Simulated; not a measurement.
# O4Pd2, a composed functional: a self-consistent calculation at fixed positions

Program: an electronic-structure code (development build), plane waves with its own PAW datasets. The cell is a known structure type with other elements put in, then strained and with its atoms displaced. It was generated, and needn't be a real material.

## Input

Lengths are in Å, energies in eV and positions fractional. Keys for the starting density, mixing and convergence are left out.

```yaml
crystal:
  lattice:
    - [3.026341, -0.070463, 0.031745]
    - [-1.574193, 2.765717, -0.013797]
    - [0.085198, 0.006432, 8.731195]
  atoms:
    - { symbol: O, position: [0.35391, 0.673214, 0.386506] }
    - { symbol: O, position: [0.618815, 0.272427, 0.882318] }
    - { symbol: O, position: [0.006521, 0.990259, 0.624598] }
    - { symbol: O, position: [0.961114, 0.994696, 0.132791] }
    - { symbol: Pd, position: [0.298165, 0.599543, 0.01045] }
    - { symbol: Pd, position: [0.739583, 0.378839, 0.503812] }
kpoints:
  mp_grid: { grid: [7, 7, 2], shift: [0.0, 0.0, 0.5] }
magnetization:
  spin_polarized: false
scf:
  occupations: { method: gaussian, width: 0.0113 }
  lower_state_search: "off"
hamiltonian:
  pseudopotentials: { kind: paw }
  xc:
    exchange: { pbe: { weight: 1.0, kappa: 0.87, mu: 0.2245 } }
    correlation: lda
basis:
  ecutwfc: 420
```

## Result

- Free energy: -16354.3350 eV per cell, -2725.7225 eV per atom (its zero depends on the PAW datasets)
- Energy extrapolated to zero smearing: -16354.3350 eV per cell
- Valence electrons: 60
- k-points at the start of the run: 49
- Spin: not polarised

Electrons near each atom are the smooth valence density's integral over a sphere (radii in Å: O 0.95, Pd 1.40). The spheres may overlap, only waves up to 11 Å⁻¹ are summed, and the values aren't ionic charges.

| Atom | Electrons |
|---|---|
| O 1 | 5.60 |
| O 2 | 5.51 |
| O 3 | 5.55 |
| O 4 | 5.56 |
| Pd 5 | 17.49 |
| Pd 6 | 17.67 |

Long-wave Fourier components of the smooth valence density, as the integral over the cell of the density times exp(-iG·r), in electrons:

| h k l | d, Å | Re | Im |
|---|---|---|---|
| 0 0 1 | 8.730 | -0.35 | -0.79 |
| 0 0 2 | 4.365 | 28.8 | -2.58 |
| 0 0 3 | 2.910 | -0.88 | -1.08 |
| 0 1 0 | 2.728 | -10.5 | -1.13 |
| 1 -1 0 | 2.697 | -6.06 | 2.68 |
| 0 1 1 | 2.606 | 5.39 | 8.39 |
| 0 1 -1 | 2.603 | -5.46 | 6.28 |
| 1 0 0 | 2.595 | -1.21 | 0.75 |
| 1 -1 1 | 2.590 | 8.96 | 12.6 |
| 1 -1 -1 | 2.565 | -3.56 | 13.4 |
| 1 0 1 | 2.500 | -6.60 | -14.3 |
| 1 0 -1 | 2.475 | 1.04 | -13.7 |
| 0 1 2 | 2.316 | -13.3 | -8.83 |
| 1 -1 2 | 2.312 | -8.41 | -8.15 |

This state isn't known to be the ground state.
